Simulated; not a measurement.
# Sr4Cr2N6, PBE: a self-consistent calculation at fixed positions

Program: an electronic-structure code (development build), plane waves with its own PAW datasets. The cell is a slab in vacuum. It was generated, and needn't be a real material.

## Input

Lengths are in Å, energies in eV and positions fractional. Keys for the starting density, mixing and convergence are left out.

```yaml
crystal:
  lattice:
    - [5.981025, 0.0, 0.0]
    - [-1.239783, -9.161703, 0.0]
    - [0.0, 0.0, 14.91145]
  atoms:
    - { symbol: Sr, position: [0.734663, 0.51253, 0.16507] }
    - { symbol: Sr, position: [0.961911, 0.875084, 0.177975] }
    - { symbol: Sr, position: [0.1485, 0.330278, 0.195654] }
    - { symbol: Sr, position: [0.532156, 0.05491, 0.154704] }
    - { symbol: Cr, position: [0.946746, 0.159161, 0.007932] }
    - { symbol: Cr, position: [0.26415, 0.641298, 0.100745] }
    - { symbol: "N", position: [0.166579, 0.094102, 0.083747] }
    - { symbol: "N", position: [0.080284, 0.706846, 0.028503] }
    - { symbol: "N", position: [0.153761, 0.61235, 0.211463] }
    - { symbol: "N", position: [0.537098, 0.783137, 0.133093] }
    - { symbol: "N", position: [0.854962, 0.308151, 0.058698] }
    - { symbol: "N", position: [0.375188, 0.490831, 0.051867] }
kpoints:
  mp_grid: { grid: [3, 2, 1], shift: [0.0, 0.5, 0.0] }
magnetization:
  spin_polarized: false
scf:
  occupations: { method: fermi_dirac }
  lower_state_search: "off"
hamiltonian:
  pseudopotentials: { kind: paw }
  xc: pbe
basis:
  ecutwfc: 420
```

## Result

- Free energy: -23232.2142 eV per cell, -1936.0178 eV per atom (its zero depends on the PAW datasets)
- Energy extrapolated to zero smearing: -23232.0099 eV per cell
- Valence electrons: 98
- k-points at the start of the run: 3
- Spin: not polarised

Electrons near each atom are the smooth valence density's integral over a sphere (radii in Å: Sr 1.40, Cr 1.40, N 1.02). The spheres may overlap, only waves up to 11 Å⁻¹ are summed, and the values aren't ionic charges.

| Atom | Electrons |
|---|---|
| Sr 1 | 8.05 |
| Sr 2 | 8.05 |
| Sr 3 | 8.08 |
| Sr 4 | 8.08 |
| Cr 5 | 13.83 |
| Cr 6 | 15.08 |
| N 7 | 4.66 |
| N 8 | 4.66 |
| N 9 | 4.74 |
| N 10 | 4.57 |
| N 11 | 4.72 |
| N 12 | 4.62 |

Long-wave Fourier components of the smooth valence density, as its integral over the cell times exp(-iG·r), in electrons:

| h k l | d, Å | Re | Im |
|---|---|---|---|
| 0 0 1 | 14.912 | 65.6 | -57.6 |
| 0 1 0 | 9.162 | -6.57 | 0.70 |
| 0 1 1 | 7.806 | 3.76 | 4.72 |
| 0 1 -1 | 7.806 | -8.75 | -8.84 |
| 0 0 2 | 7.456 | 7.56 | -60.1 |
| 1 0 0 | 5.927 | 18.2 | -12.2 |
| 0 1 2 | 5.783 | 11.9 | -2.39 |
| 0 1 -2 | 5.783 | -4.40 | -14.7 |
| 1 0 1 | 5.508 | 5.33 | -13.1 |
| 1 0 -1 | 5.508 | 22.1 | -2.80 |
| 1 -1 0 | 5.312 | -6.93 | 19.4 |
| 1 -1 1 | 5.004 | 1.02 | 21.5 |
| 1 -1 -1 | 5.004 | -10.9 | 12.1 |
| 0 0 3 | 4.971 | -17.6 | -23.6 |

This state isn't known to be the ground state.
